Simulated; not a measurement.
# NaNO2, PBE with spin-orbit coupling: a self-consistent calculation at fixed positions

Program: an electronic-structure code (development build), plane waves with its own PAW datasets. The cell matches entry 2101996 of the Crystallography Open Database, at 0.972 times its volume per atom.

## Input

Lengths are in Å, energies in eV and positions fractional. Keys for the starting density, mixing and convergence are left out.

```yaml
crystal:
  lattice:
    - [-1.73483903, 2.73465989, 2.66432322]
    - [1.73483903, -2.73465989, 2.66432322]
    - [1.73483903, 2.73465989, -2.66432322]
  atoms:
    - { symbol: Na, position: [0.58833, 0.0, 0.58833] }
    - { symbol: "N", position: [0.12277, 0.0, 0.12277] }
    - { symbol: O, position: [0.19646, 0.19646, 0.0] }
    - { symbol: O, position: [0.80354, 0.80354, 0.0] }
kpoints:
  mp_grid: { grid: [5, 6, 6], shift: [0.5, 0.5, 0.5] }
magnetization:
  noncollinear: true
  spin_orbit: true
scf:
  occupations: { method: fermi_dirac }
hamiltonian:
  pseudopotentials: { kind: paw_fr }
  xc: pbe
basis:
  ecutwfc: 420
```

## Result

- Free energy: -3003.8388 eV per cell, -750.9597 eV per atom (its zero depends on the PAW datasets)
- Energy extrapolated to zero smearing: -3003.8388 eV per cell
- Valence electrons: 26
- k-points at the start of the run: 90
- Spin: spinor wavefunctions, with every site's spin moment under 0.01 μB

Electrons near each atom are the smooth valence density's integral over a sphere (radii in Å: Na 1.40, N 1.02, O 0.95). The spheres may overlap, only waves up to 11 Å⁻¹ are summed, and the values aren't ionic charges.

| Atom | Electrons |
|---|---|
| Na 1 | 8.35 |
| N 2 | 6.09 |
| O 3 | 6.00 |
| O 4 | 6.00 |

Long-wave Fourier components of the smooth valence density, as its integral over the cell times exp(-iG·r), in electrons:

| h k l | d, Å | Re | Im |
|---|---|---|---|
| 0 1 -1 | 3.817 | -0.41 | -1.23 |
| 1 0 0 | 3.817 | -0.41 | 1.23 |
| 1 -1 0 | 2.930 | 5.23 | 1.28 |
| 0 0 1 | 2.930 | 5.23 | 1.28 |
| 0 1 0 | 2.908 | 12.5 | 0.00 |
| 1 0 -1 | 2.908 | 12.5 | 0.00 |
| 1 -1 1 | 2.735 | 10.9 | -8.48 |
| 1 1 -1 | 2.664 | 2.72 | 0.00 |
| 1 -2 1 | 1.992 | 4.14 | -6.53 |
| 2 -1 0 | 1.992 | 4.14 | -6.53 |
| 1 0 1 | 1.992 | 4.14 | -6.53 |
| 0 1 -2 | 1.992 | 4.14 | 6.53 |
| 0 2 -1 | 1.971 | -7.84 | -1.37 |
| 1 1 0 | 1.971 | -7.84 | 1.37 |

This state isn't known to be the ground state.
